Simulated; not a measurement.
# SiFe2V, PBE: a self-consistent calculation at fixed positions

Program: an electronic-structure code (development build), plane waves with its own PAW datasets. The cell is strained, with displaced atoms. It was generated, and needn't be a real material.

## Input

Lengths are in Å, energies in eV and positions fractional. Keys for the starting density, mixing and convergence are left out.

```yaml
crystal:
  lattice:
    - [0.049689, 2.745425, 2.745681]
    - [2.789137, 0.020822, 2.774547]
    - [2.757647, 2.742802, 0.052312]
  atoms:
    - { symbol: Si, position: [0.442747, 0.485993, 0.552936] }
    - { symbol: Fe, position: [0.234176, 0.236049, 0.222829], spin: 4, spin_axis: [1.0, 0.0, 0.0] }
    - { symbol: Fe, position: [0.76529, 0.704761, 0.808158], spin: 4, spin_axis: [1.0, 0.0, 0.0] }
    - { symbol: V, position: [0.996829, 0.993593, 0.998562], spin: 2, spin_axis: [1.0, 0.0, 0.0] }
kpoints:
  mp_grid: { grid: [6, 6, 6], shift: [0.0, 0.5, 0.5] }
magnetization:
  noncollinear: true
  spin_orbit: false
  spin_spiral: { q: [0.166667, 0.0, 0.0] }
scf:
  occupations: { method: fermi_dirac }
hamiltonian:
  pseudopotentials: { kind: paw }
  xc: pbe
basis:
  ecutwfc: 420
```

## Result

- Free energy: -12509.9575 eV per cell, -3127.4894 eV per atom (its zero depends on the PAW datasets)
- Energy extrapolated to zero smearing: -12509.9032 eV per cell
- Valence electrons: 49
- k-points at the start of the run: 108
- Spin: spinor wavefunctions, with every site's spin moment under 0.01 μB

Electrons near each atom are the smooth valence density's integral over a sphere (radii in Å: Si 1.40, Fe 1.40, V 1.40). The spheres may overlap, only waves up to 11 Å⁻¹ are summed, and the values aren't ionic charges.

| Atom | Electrons |
|---|---|
| Si 1 | 4.54 |
| Fe 2 | 16.83 |
| Fe 3 | 16.83 |
| V 4 | 13.13 |

Long-wave Fourier components of the smooth valence density, as the integral over the cell of the density times exp(-iG·r), in electrons:

| h k l | d, Å | Re | Im |
|---|---|---|---|
| 1 1 1 | 3.209 | 1.07 | -0.12 |
| 0 1 0 | 3.177 | 5.10 | -0.21 |
| 1 0 0 | 3.133 | 9.81 | -0.30 |
| 0 0 1 | 3.129 | 13.7 | -0.09 |
| 0 1 1 | 2.748 | -12.8 | -1.79 |
| 1 0 1 | 2.734 | -11.6 | 2.21 |
| 1 1 0 | 2.733 | -12.9 | -3.20 |
| 1 2 1 | 1.967 | 21.1 | 5.03 |
| 1 1 2 | 1.944 | 19.4 | 0.32 |
| 2 1 1 | 1.941 | 20.5 | 1.88 |
| 1 -1 0 | 1.932 | 21.0 | -3.02 |
| 0 1 -1 | 1.925 | 19.8 | 4.36 |
| 1 0 -1 | 1.910 | 20.9 | 1.57 |
| 1 2 2 | 1.673 | 10.2 | 1.55 |

This state isn't known to be the ground state.
